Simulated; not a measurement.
# Sb2Cd2S4Br2, PBE: a self-consistent calculation at fixed positions

Program: an electronic-structure code (development build), plane waves with its own PAW datasets. The cell is a crystal's, with a point defect. It was generated, and needn't be a real material.

## Input

Lengths are in Å, energies in eV and positions fractional. Keys for the starting density, mixing and convergence are left out.

```yaml
crystal:
  lattice:
    - [0.063644, 3.838549, -0.00179]
    - [6.428153, -1.81454, 0.062672]
    - [0.094647, 0.007428, -9.745378]
  atoms:
    - { symbol: Sb, position: [0.284728, 0.534384, 0.329392] }
    - { symbol: Sb, position: [0.781835, 0.360809, 0.657613] }
    - { symbol: Cd, position: [0.006708, 0.99802, 0.97745] }
    - { symbol: Cd, position: [0.006852, 0.001517, 0.534524] }
    - { symbol: S, position: [0.31296, 0.762318, 0.88861] }
    - { symbol: Br, position: [0.657357, 0.317349, 0.104509] }
    - { symbol: S, position: [0.361453, 0.727829, 0.557991] }
    - { symbol: Br, position: [0.632942, 0.263865, 0.441013] }
    - { symbol: S, position: [0.894485, 0.817285, 0.271562] }
    - { symbol: S, position: [0.067772, 0.163606, 0.730489] }
kpoints:
  mp_grid: { grid: [5, 3, 2], shift: [0.0, 0.0, 0.0] }
magnetization:
  spin_polarized: false
scf:
  occupations: { method: cold, width: 0.0102 }
  lower_state_search: "off"
hamiltonian:
  pseudopotentials: { kind: paw }
  xc: pbe
basis:
  ecutwfc: 420
```

## Result

- Free energy: -38649.2790 eV per cell, -3864.9279 eV per atom (its zero depends on the PAW datasets)
- Energy extrapolated to zero smearing: -38649.2790 eV per cell
- Valence electrons: 108
- k-points at the start of the run: 16
- Spin: not polarised

Electrons near each atom are the smooth valence density's integral over a sphere (radii in Å: Sb 1.40, Cd 1.40, S 1.32, Br 1.40). The spheres may overlap, only waves up to 11 Å⁻¹ are summed, and the values aren't ionic charges.

| Atom | Electrons |
|---|---|
| Sb 1 | 12.96 |
| Sb 2 | 13.66 |
| Cd 3 | 18.66 |
| Cd 4 | 19.04 |
| S 5 | 5.17 |
| Br 6 | 6.02 |
| S 7 | 5.30 |
| Br 8 | 6.49 |
| S 9 | 5.16 |
| S 10 | 5.91 |

Long-wave Fourier components of the smooth valence density, as the integral over the cell of the density times exp(-iG·r), in electrons:

| h k l | d, Å | Re | Im |
|---|---|---|---|
| 0 0 1 | 9.746 | -17.2 | 5.58 |
| 0 1 0 | 6.458 | 16.5 | -7.46 |
| 0 1 1 | 5.383 | 17.9 | 16.5 |
| 0 1 -1 | 5.383 | 0.56 | -7.58 |
| 0 0 2 | 4.873 | 20.8 | -3.38 |
| 0 1 2 | 3.890 | 19.3 | -1.13 |
| 0 1 -2 | 3.889 | 46.2 | 3.95 |
| 1 0 0 | 3.712 | 27.6 | -0.32 |
| 1 -1 0 | 3.646 | 16.7 | 1.92 |
| 1 0 1 | 3.470 | -6.34 | 8.71 |
| 1 0 -1 | 3.467 | 8.28 | -10.4 |
| 1 -1 1 | 3.416 | 9.54 | -6.76 |
| 1 -1 -1 | 3.413 | -0.73 | -1.07 |
| 0 0 3 | 3.249 | 17.0 | 15.9 |

This state isn't known to be the ground state.
